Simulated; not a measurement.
# C5BH7Cl4, PBE: a self-consistent calculation at fixed positions

Program: an electronic-structure code (development build), plane waves with its own PAW datasets. The system is an isolated atom, molecule or cluster in a periodic box.

## Input

Lengths are in Å, energies in eV and positions fractional. Keys for the starting density, mixing and convergence are left out.

```yaml
crystal:
  lattice:
    - [15.108808, 0.0, 0.0]
    - [0.0, 16.852012, 0.0]
    - [0.0, 0.0, 17.11738]
  atoms:
    - { symbol: C, position: [0.409964095, 0.5299969, 0.606644237] }
    - { symbol: B, position: [0.464164574, 0.571310035, 0.533512929] }
    - { symbol: C, position: [0.528580092, 0.514984806, 0.479911752] }
    - { symbol: C, position: [0.498622515, 0.51359797, 0.397286181] }
    - { symbol: C, position: [0.545617412, 0.445319584, 0.355499971] }
    - { symbol: C, position: [0.52241573, 0.370457052, 0.3646052] }
    - { symbol: H, position: [0.370767632, 0.481588241, 0.580730854] }
    - { symbol: Cl, position: [0.488380408, 0.493020761, 0.68055835] }
    - { symbol: H, position: [0.361908367, 0.573542441, 0.629173808] }
    - { symbol: Cl, position: [0.447248725, 0.675528107, 0.50835176] }
    - { symbol: H, position: [0.533021224, 0.454207489, 0.506129982] }
    - { symbol: Cl, position: [0.638091633, 0.558095151, 0.487470891] }
    - { symbol: H, position: [0.512626435, 0.569146286, 0.370728065] }
    - { symbol: H, position: [0.428489076, 0.499911985, 0.398105963] }
    - { symbol: H, position: [0.600090851, 0.459844044, 0.31944165] }
    - { symbol: Cl, position: [0.43770987, 0.337040028, 0.425425076] }
    - { symbol: H, position: [0.560572184, 0.324471893, 0.331312821] }
kpoints:
  mp_grid: { grid: [1, 1, 1], shift: [0.0, 0.0, 0.0] }
magnetization:
  spin_polarized: false
scf:
  occupations: { method: gaussian, width: 0.1675 }
  lower_state_search: "off"
hamiltonian:
  pseudopotentials: { kind: paw }
  xc: pbe
basis:
  ecutwfc: 420
```

## Result

- Free energy: -5842.0958 eV per cell, -343.6527 eV per atom (its zero depends on the PAW datasets)
- Energy extrapolated to zero smearing: -5842.0958 eV per cell
- Valence electrons: 58
- k-points at the start of the run: 1
- Spin: not polarised

Electrons near each atom are the smooth valence density's integral over a sphere (radii in Å: C 1.06, B 1.15, H 0.66, Cl 1.28). The spheres may overlap, only waves up to 11 Å⁻¹ are summed, and the values aren't ionic charges.

| Atom | Electrons |
|---|---|
| C 1 | 4.31 |
| B 2 | 3.20 |
| C 3 | 4.44 |
| C 4 | 4.75 |
| C 5 | 4.67 |
| C 6 | 4.51 |
| H 7 | 0.85 |
| Cl 8 | 6.25 |
| H 9 | 0.86 |
| Cl 10 | 6.27 |
| H 11 | 0.84 |
| Cl 12 | 6.31 |
| H 13 | 0.91 |
| H 14 | 0.88 |
| H 15 | 0.91 |
| Cl 16 | 6.36 |
| H 17 | 0.83 |

Long-wave Fourier components of the smooth valence density, as its integral over the cell times exp(-iG·r), in electrons:

| h k l | d, Å | Re | Im |
|---|---|---|---|
| 0 0 1 | 17.117 | -45.5 | -4.65 |
| 0 1 0 | 16.852 | -46.6 | 0.30 |
| 1 0 0 | 15.109 | -51.2 | -1.11 |
| 0 1 1 | 12.009 | 28.9 | -0.71 |
| 0 1 -1 | 12.009 | 42.8 | -4.42 |
| 1 0 1 | 11.327 | 43.7 | 5.30 |
| 1 0 -1 | 11.327 | 35.8 | -3.76 |
| 1 1 0 | 11.249 | 40.9 | -0.17 |
| 1 -1 0 | 11.249 | 41.1 | -1.27 |
| 1 1 1 | 9.401 | -28.2 | 1.46 |
| 1 1 -1 | 9.401 | -33.0 | 3.82 |
| 1 -1 1 | 9.401 | -41.7 | -3.28 |
| 1 -1 -1 | 9.401 | -21.3 | 2.09 |
| 0 0 2 | 8.559 | 19.4 | 9.25 |

This state isn't known to be the ground state.
